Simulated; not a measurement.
# Ag5Ba2LaS6, a composed functional: a self-consistent calculation at fixed positions

Program: an electronic-structure code (development build), plane waves with its own PAW datasets. The cell is strained, with displaced atoms. It was generated, and needn't be a real material.

## Input

Lengths are in Å, energies in eV and positions fractional. Keys for the starting density, mixing and convergence are left out.

```yaml
crystal:
  lattice:
    - [0.16774, 4.161354, 0.105565]
    - [7.090877, -1.804832, -0.179723]
    - [1.173957, -0.241622, -11.070623]
  atoms:
    - { symbol: Ag, position: [0.988034, 0.058541, 0.718146] }
    - { symbol: Ag, position: [0.01382, 0.963907, 0.24337] }
    - { symbol: Ag, position: [0.008204, 0.968146, 0.011578] }
    - { symbol: Ba, position: [0.23271, 0.515458, 0.313217] }
    - { symbol: Ba, position: [0.737607, 0.494653, 0.709454] }
    - { symbol: La, position: [0.461108, 0.960327, 0.490871] }
    - { symbol: S, position: [0.12422, 0.319393, 0.865798] }
    - { symbol: S, position: [0.849242, 0.681145, 0.101237] }
    - { symbol: S, position: [0.179532, 0.266739, 0.528801] }
    - { symbol: S, position: [0.789534, 0.716554, 0.431546] }
    - { symbol: Ag, position: [0.388986, 0.698623, 0.978572] }
    - { symbol: Ag, position: [0.619264, 0.316829, 0.045179] }
    - { symbol: S, position: [0.417544, 0.84335, 0.751938] }
    - { symbol: S, position: [0.571012, 0.214216, 0.280193] }
kpoints:
  mp_grid: { grid: [5, 3, 2], shift: [0.5, 0.0, 0.0] }
magnetization:
  spin_polarized: false
scf:
  occupations: { method: fermi_dirac }
  lower_state_search: "off"
hamiltonian:
  pseudopotentials: { kind: paw }
  xc: { exchange: { rpw86: 0.86, rpbe: 0.14 }, correlation: pbe }
basis:
  ecutwfc: 420
```

## Result

- Free energy: -61955.5668 eV per cell, -4425.3976 eV per atom (its zero depends on the PAW datasets)
- Energy extrapolated to zero smearing: -61955.5665 eV per cell
- Valence electrons: 162
- k-points at the start of the run: 16
- Spin: not polarised

Electrons near each atom are the smooth valence density's integral over a sphere (radii in Å: Ag 1.40, Ba 1.40, La 1.40, S 1.32). The spheres may overlap, only waves up to 11 Å⁻¹ are summed, and the values aren't ionic charges.

| Atom | Electrons |
|---|---|
| Ag 1 | 18.10 |
| Ag 2 | 18.03 |
| Ag 3 | 18.20 |
| Ba 4 | 7.47 |
| Ba 5 | 7.40 |
| La 6 | 8.25 |
| S 7 | 5.33 |
| S 8 | 5.61 |
| S 9 | 5.41 |
| S 10 | 5.50 |
| Ag 11 | 18.13 |
| Ag 12 | 17.88 |
| S 13 | 5.35 |
| S 14 | 5.36 |

Long-wave Fourier components of the smooth valence density, as the integral over the cell of the density times exp(-iG·r), in electrons:

| h k l | d, Å | Re | Im |
|---|---|---|---|
| 0 0 1 | 11.037 | 32.0 | -4.88 |
| 0 1 0 | 7.102 | 28.6 | 3.47 |
| 0 1 1 | 6.347 | 1.67 | 5.63 |
| 0 1 -1 | 5.657 | -7.25 | 5.72 |
| 0 0 2 | 5.518 | 10.6 | -8.25 |
| 0 1 2 | 4.651 | -22.0 | 1.10 |
| 0 1 -2 | 4.114 | -3.57 | 16.2 |
| 1 0 0 | 4.074 | 17.4 | -1.43 |
| 1 -1 0 | 3.894 | 28.8 | -2.81 |
| 1 0 -1 | 3.842 | -3.61 | 1.38 |
| 1 0 1 | 3.803 | -0.63 | 1.85 |
| 1 -1 -1 | 3.773 | 21.8 | -3.64 |
| 0 0 3 | 3.679 | 38.8 | -11.9 |
| 1 -1 1 | 3.579 | -12.7 | -7.24 |

This state isn't known to be the ground state.
